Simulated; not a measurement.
# BaGaHSn, PBE: a self-consistent calculation at fixed positions

Program: an electronic-structure code (development build), plane waves with its own PAW datasets. The cell is strained, with displaced atoms. It was generated, and needn't be a real material.

## Input

Lengths are in Å, energies in eV and positions fractional. Keys for the starting density, mixing and convergence are left out.

```yaml
crystal:
  lattice:
    - [4.595399, -0.028777, -0.009906]
    - [-2.322621, 3.975404, 0.004398]
    - [-0.011511, -0.000744, 5.274614]
  atoms:
    - { symbol: Ba, position: [0.052569, 0.024911, 0.010742] }
    - { symbol: Ga, position: [0.647463, 0.294478, 0.547003] }
    - { symbol: H, position: [0.639667, 0.33811, 0.880902] }
    - { symbol: Sn, position: [0.360868, 0.679141, 0.459883] }
kpoints:
  mp_grid: { grid: [5, 5, 4], shift: [0.0, 0.5, 0.0] }
magnetization:
  spin_polarized: false
scf:
  occupations: { method: fermi_dirac }
  lower_state_search: "off"
hamiltonian:
  pseudopotentials: { kind: paw }
  xc: pbe
basis:
  ecutwfc: 420
```

## Result

- Free energy: -15774.3380 eV per cell, -3943.5845 eV per atom (its zero depends on the PAW datasets)
- Energy extrapolated to zero smearing: -15774.3358 eV per cell
- Valence electrons: 38
- k-points at the start of the run: 51
- Spin: not polarised

Electrons near each atom are the smooth valence density's integral over a sphere (radii in Å: Ba 1.40, Ga 1.40, H 0.66, Sn 1.40). The spheres may overlap, only waves up to 11 Å⁻¹ are summed, and the values aren't ionic charges.

| Atom | Electrons |
|---|---|
| Ba 1 | 7.38 |
| Ga 2 | 12.08 |
| H 3 | 0.66 |
| Sn 4 | 12.40 |

Long-wave Fourier components of the smooth valence density, as its integral over the cell times exp(-iG·r), in electrons:

| h k l | d, Å | Re | Im |
|---|---|---|---|
| 0 0 1 | 5.275 | -14.6 | 0.57 |
| 1 -1 0 | 3.997 | -5.67 | -0.76 |
| 0 1 0 | 3.961 | -2.61 | -2.36 |
| 1 0 0 | 3.953 | -8.38 | -0.48 |
| 1 -1 -1 | 3.191 | 7.82 | -0.44 |
| 1 -1 1 | 3.180 | 17.0 | -2.73 |
| 1 0 -1 | 3.169 | 18.2 | -0.77 |
| 0 1 -1 | 3.168 | 4.46 | 0.40 |
| 0 1 1 | 3.167 | 14.4 | -0.24 |
| 1 0 1 | 3.158 | 9.50 | -2.39 |
| 0 0 2 | 2.637 | 15.9 | -0.90 |
| 1 -2 0 | 2.302 | 15.6 | -2.75 |
| 2 -1 0 | 2.297 | 15.7 | -2.29 |
| 1 1 0 | 2.277 | 15.1 | 0.49 |

This state isn't known to be the ground state.
